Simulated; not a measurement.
# Bi2Fe2O5, BLYP: a self-consistent calculation at fixed positions

Program: an electronic-structure code (development build), plane waves with its own PAW datasets. The cell is a crystal's, with a point defect. It was generated, and needn't be a real material.

## Input

Lengths are in Å, energies in eV and positions fractional. Keys for the starting density, mixing and convergence are left out.

```yaml
crystal:
  lattice:
    - [2.812074, 4.873197, -0.002398]
    - [-2.81056, 4.872323, 0.004468]
    - [-0.006201, -3.247515, 4.666435]
  atoms:
    - { symbol: Bi, position: [0.996212, 0.0173, 0.004091] }
    - { symbol: Bi, position: [0.479732, 0.484987, 0.461894] }
    - { symbol: Fe, position: [0.21986, 0.199801, 0.674824] }
    - { symbol: Fe, position: [0.725688, 0.740175, 0.188464] }
    - { symbol: O, position: [0.395739, 0.544414, 0.862983] }
    - { symbol: O, position: [0.948715, 0.384748, 0.869645] }
    - { symbol: O, position: [0.440467, 0.036623, 0.392589] }
    - { symbol: O, position: [0.002214, 0.870672, 0.35317] }
    - { symbol: O, position: [0.902157, 0.435823, 0.356439] }
kpoints:
  mp_grid: { grid: [4, 4, 4], shift: [0.5, 0.5, 0.5] }
magnetization:
  spin_polarized: false
scf:
  occupations: { method: fermi_dirac }
  lower_state_search: "off"
hamiltonian:
  pseudopotentials: { kind: paw }
  xc: blyp
basis:
  ecutwfc: 420
```

## Result

- Free energy: -36668.2152 eV per cell, -4074.2461 eV per atom (its zero depends on the PAW datasets)
- Energy extrapolated to zero smearing: -36668.0299 eV per cell
- Valence electrons: 92
- k-points at the start of the run: 32
- Spin: not polarised

Electrons near each atom are the smooth valence density's integral over a sphere (radii in Å: Bi 1.40, Fe 1.40, O 0.95). The spheres may overlap, only waves up to 11 Å⁻¹ are summed, and the values aren't ionic charges.

| Atom | Electrons |
|---|---|
| Bi 1 | 12.61 |
| Bi 2 | 12.52 |
| Fe 3 | 15.64 |
| Fe 4 | 16.45 |
| O 5 | 5.56 |
| O 6 | 5.61 |
| O 7 | 5.61 |
| O 8 | 5.71 |
| O 9 | 5.62 |

Long-wave Fourier components of the smooth valence density, as its integral over the cell times exp(-iG·r), in electrons:

| h k l | d, Å | Re | Im |
|---|---|---|---|
| 0 0 1 | 4.667 | -4.31 | -7.09 |
| 0 1 0 | 4.603 | -1.88 | -3.07 |
| 1 1 -1 | 4.601 | 1.42 | -5.33 |
| 1 0 0 | 4.598 | 6.10 | -1.57 |
| 1 0 -1 | 4.002 | -8.77 | 8.65 |
| 1 1 0 | 4.000 | -6.31 | -11.6 |
| 0 1 -1 | 3.993 | -16.2 | 11.1 |
| 0 1 1 | 2.845 | 26.2 | 5.46 |
| 1 1 -2 | 2.842 | 28.8 | -11.1 |
| 1 0 1 | 2.840 | 33.2 | 10.7 |
| 2 1 -1 | 2.813 | 23.1 | 3.92 |
| 1 2 -1 | 2.812 | 31.1 | 0.55 |
| 1 -1 0 | 2.811 | 30.0 | -0.56 |
| 1 0 -2 | 2.430 | -1.15 | -2.61 |

This state isn't known to be the ground state.
